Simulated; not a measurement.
# Si2Al2Sr3, a composed functional: a self-consistent calculation at fixed positions

Program: an electronic-structure code (development build), plane waves with its own PAW datasets. The cell matches entry 7221268 of the Crystallography Open Database, at 0.973 times its volume per atom.

## Input

Lengths are in Å, energies in eV and positions fractional. Keys for the starting density, mixing and convergence are left out.

```yaml
crystal:
  lattice:
    - [0.0, 0.0, 4.781615]
    - [4.033404, 0.0, 0.0]
    - [2.016702, 9.410119, -2.390807]
  atoms:
    - { symbol: Si, position: [0.361, 0.639, 0.722] }
    - { symbol: Si, position: [0.639, 0.361, 0.278] }
    - { symbol: Al, position: [0.434, 0.066, 0.868] }
    - { symbol: Al, position: [0.566, 0.934, 0.132] }
    - { symbol: Sr, position: [0.0, 0.5, 0.0] }
    - { symbol: Sr, position: [0.185, 0.815, 0.37] }
    - { symbol: Sr, position: [0.815, 0.185, 0.63] }
kpoints:
  mp_grid: { grid: [3, 3, 1], shift: [0, 0, 0] }
magnetization:
  spin_polarized: false
scf:
  occupations: { method: fermi_dirac }
hamiltonian:
  pseudopotentials: { kind: paw }
  xc: { exchange: pbe, correlation: pbe, exx: { coeff: 0.43 } }
basis:
  ecutwfc: 420
```

## Result

The hybrid ran on the mesh above. Its free energy and density were then corrected to a 4×5×2 mesh, by adding the change that a PBE run showed between the two meshes.

- Free energy: -12998.6413 eV per cell, -1856.9488 eV per atom (its zero depends on the PAW datasets)
- Valence electrons: 44
- k-points at the start of the run: 5
- Spin: not polarised

Electrons near each atom are the smooth valence density's integral over a sphere (radii in Å: Si 1.40, Al 1.40, Sr 1.40). The spheres may overlap, only waves up to 11 Å⁻¹ are summed, and the values aren't ionic charges.

| Atom | Electrons |
|---|---|
| Si 1 | 3.36 |
| Si 2 | 3.36 |
| Al 3 | 2.27 |
| Al 4 | 2.27 |
| Sr 5 | 8.05 |
| Sr 6 | 8.04 |
| Sr 7 | 8.04 |

Long-wave Fourier components of the smooth valence density, as its integral over the cell times exp(-iG·r), in electrons:

| h k l | d, Å | Re | Im |
|---|---|---|---|
| 0 0 1 | 9.410 | -1.02 | 0.00 |
| 0 0 2 | 4.705 | 0.95 | 0.00 |
| 1 0 0 | 4.634 | 6.20 | 0.00 |
| 1 0 -1 | 4.634 | 6.21 | 0.00 |
| 0 1 0 | 3.944 | -1.64 | 0.00 |
| 0 1 1 | 3.944 | -1.64 | 0.00 |
| 1 0 -2 | 3.803 | -2.49 | 0.00 |
| 1 0 1 | 3.803 | -2.48 | 0.00 |
| 0 1 2 | 3.393 | -11.8 | 0.00 |
| 0 1 -1 | 3.393 | -11.8 | 0.00 |
| 0 0 3 | 3.137 | 12.9 | 0.00 |
| 1 1 0 | 3.083 | 6.09 | 0.00 |
| 1 -1 -1 | 3.083 | 6.08 | 0.00 |
| 1 0 2 | 2.958 | 13.8 | 0.00 |

This state isn't known to be the ground state.
